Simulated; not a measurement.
# ScGa2, HSE06: a self-consistent calculation at fixed positions

Program: an electronic-structure code (development build), plane waves with its own PAW datasets. The cell is a known structure type with other elements put in, then strained and with its atoms displaced. It was generated, and needn't be a real material.

## Input

Lengths are in Å, energies in eV and positions fractional. Keys for the starting density, mixing and convergence are left out.

```yaml
crystal:
  lattice:
    - [4.029284, 0.014131, 0.020368]
    - [-2.002404, 3.465163, 0.03753]
    - [0.019953, 0.053973, 3.851153]
  atoms:
    - { symbol: Sc, position: [0.010539, 0.017046, 0.990009] }
    - { symbol: Ga, position: [0.350212, 0.678261, 0.504875] }
    - { symbol: Ga, position: [0.642421, 0.288281, 0.484804] }
kpoints:
  mp_grid: { grid: [3, 3, 3], shift: [0, 0, 0] }
magnetization:
  spin_polarized: false
scf:
  occupations: { method: fermi_dirac }
hamiltonian:
  pseudopotentials: { kind: paw }
  xc: hse06
basis:
  ecutwfc: 420
```

## Result

The hybrid ran on the mesh above. Its free energy and density were then corrected to a 5×5×5 mesh, by adding the change that a PBE run showed between the two meshes.

- Free energy: -9703.9672 eV per cell, -3234.6557 eV per atom (its zero depends on the PAW datasets)
- Valence electrons: 37
- k-points at the start of the run: 14
- Spin: not polarised

Electrons near each atom are the smooth valence density's integral over a sphere (radii in Å: Sc 1.40, Ga 1.40). The spheres may overlap, only waves up to 11 Å⁻¹ are summed, and the values aren't ionic charges.

| Atom | Electrons |
|---|---|
| Sc 1 | 9.36 |
| Ga 2 | 12.53 |
| Ga 3 | 12.53 |

Long-wave Fourier components of the smooth valence density, as its integral over the cell times exp(-iG·r), in electrons:

| h k l | d, Å | Re | Im |
|---|---|---|---|
| 0 0 1 | 3.850 | -12.9 | -0.18 |
| 1 0 0 | 3.495 | -5.00 | -0.75 |
| 1 -1 0 | 3.474 | -3.66 | 1.17 |
| 0 1 0 | 3.471 | 0.34 | -1.46 |
| 1 0 1 | 2.618 | 16.5 | 0.59 |
| 0 1 1 | 2.614 | 10.1 | 0.39 |
| 1 -1 -1 | 2.586 | 15.3 | -1.25 |
| 1 -1 1 | 2.573 | 13.4 | 0.15 |
| 1 0 -1 | 2.559 | 14.5 | -0.77 |
| 0 1 -1 | 2.543 | 11.7 | -0.42 |
| 2 -1 0 | 2.014 | 17.9 | -0.92 |
| 1 1 0 | 2.013 | 17.1 | 0.98 |
| 1 -2 0 | 2.001 | 17.2 | -1.89 |
| 0 0 2 | 1.925 | 17.1 | 1.35 |

This state isn't known to be the ground state.
